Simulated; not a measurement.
# YCl6LiCs2, a composed functional: a self-consistent calculation at fixed positions

Program: an electronic-structure code (development build), plane waves with its own PAW datasets. The cell is strained, with displaced atoms. It was generated, and needn't be a real material.

## Input

Lengths are in Å, energies in eV and positions fractional. Keys for the starting density, mixing and convergence are left out.

```yaml
crystal:
  lattice:
    - [0.065615, 5.157329, 5.205822]
    - [5.388024, 0.006385, 5.265052]
    - [5.305806, 5.134341, 0.088602]
  atoms:
    - { symbol: "Y", position: [0.981029, 0.010664, 0.996608] }
    - { symbol: Cl, position: [0.744097, 0.268706, 0.257991] }
    - { symbol: Cl, position: [0.259725, 0.757362, 0.255268] }
    - { symbol: Cl, position: [0.263253, 0.730486, 0.750067] }
    - { symbol: Cl, position: [0.771643, 0.230097, 0.74416] }
    - { symbol: Cl, position: [0.272165, 0.249427, 0.701166] }
    - { symbol: Cl, position: [0.749946, 0.755806, 0.251192] }
    - { symbol: Li, position: [0.491846, 0.477834, 0.506244] }
    - { symbol: Cs, position: [0.2774, 0.248906, 0.231812] }
    - { symbol: Cs, position: [0.751103, 0.735244, 0.763722] }
kpoints:
  mp_grid: { grid: [3, 3, 3], shift: [0.0, 0.0, 0.5] }
magnetization:
  spin_polarized: false
scf:
  occupations: { method: fermi_dirac }
  lower_state_search: "off"
hamiltonian:
  pseudopotentials: { kind: paw }
  xc: { exchange: slater, correlation: lda }
basis:
  ecutwfc: 420
```

## Result

- Free energy: -21242.5335 eV per cell, -2124.2533 eV per atom (its zero depends on the PAW datasets)
- Energy extrapolated to zero smearing: -21242.5335 eV per cell
- Valence electrons: 74
- k-points at the start of the run: 14
- Spin: not polarised

Electrons near each atom are the smooth valence density's integral over a sphere (radii in Å: Y 1.40, Cl 1.28, Li 1.40, Cs 1.40). The spheres may overlap, only waves up to 11 Å⁻¹ are summed, and the values aren't ionic charges.

| Atom | Electrons |
|---|---|
| Y 1 | 8.89 |
| Cl 2 | 6.19 |
| Cl 3 | 6.19 |
| Cl 4 | 6.18 |
| Cl 5 | 6.27 |
| Cl 6 | 6.21 |
| Cl 7 | 6.22 |
| Li 8 | 2.72 |
| Cs 9 | 6.67 |
| Cs 10 | 6.66 |

Long-wave Fourier components of the smooth valence density, as its integral over the cell times exp(-iG·r), in electrons:

| h k l | d, Å | Re | Im |
|---|---|---|---|
| 1 1 1 | 6.082 | 5.82 | 0.38 |
| 0 1 0 | 6.071 | 5.47 | -0.83 |
| 1 0 0 | 5.983 | 3.91 | 0.90 |
| 0 0 1 | 5.947 | 4.89 | 0.00 |
| 0 1 1 | 5.312 | 9.45 | 1.31 |
| 1 1 0 | 5.189 | 9.72 | 1.44 |
| 1 0 1 | 5.143 | 9.59 | 3.52 |
| 1 2 1 | 3.766 | 7.97 | 0.68 |
| 1 -1 0 | 3.701 | 7.85 | 0.85 |
| 1 1 2 | 3.689 | 7.32 | 3.77 |
| 2 1 1 | 3.663 | 7.54 | 1.57 |
| 1 0 -1 | 3.661 | 7.86 | 0.98 |
| 0 1 -1 | 3.642 | 7.68 | 1.47 |
| 0 2 1 | 3.213 | 8.80 | -0.85 |

This state isn't known to be the ground state.
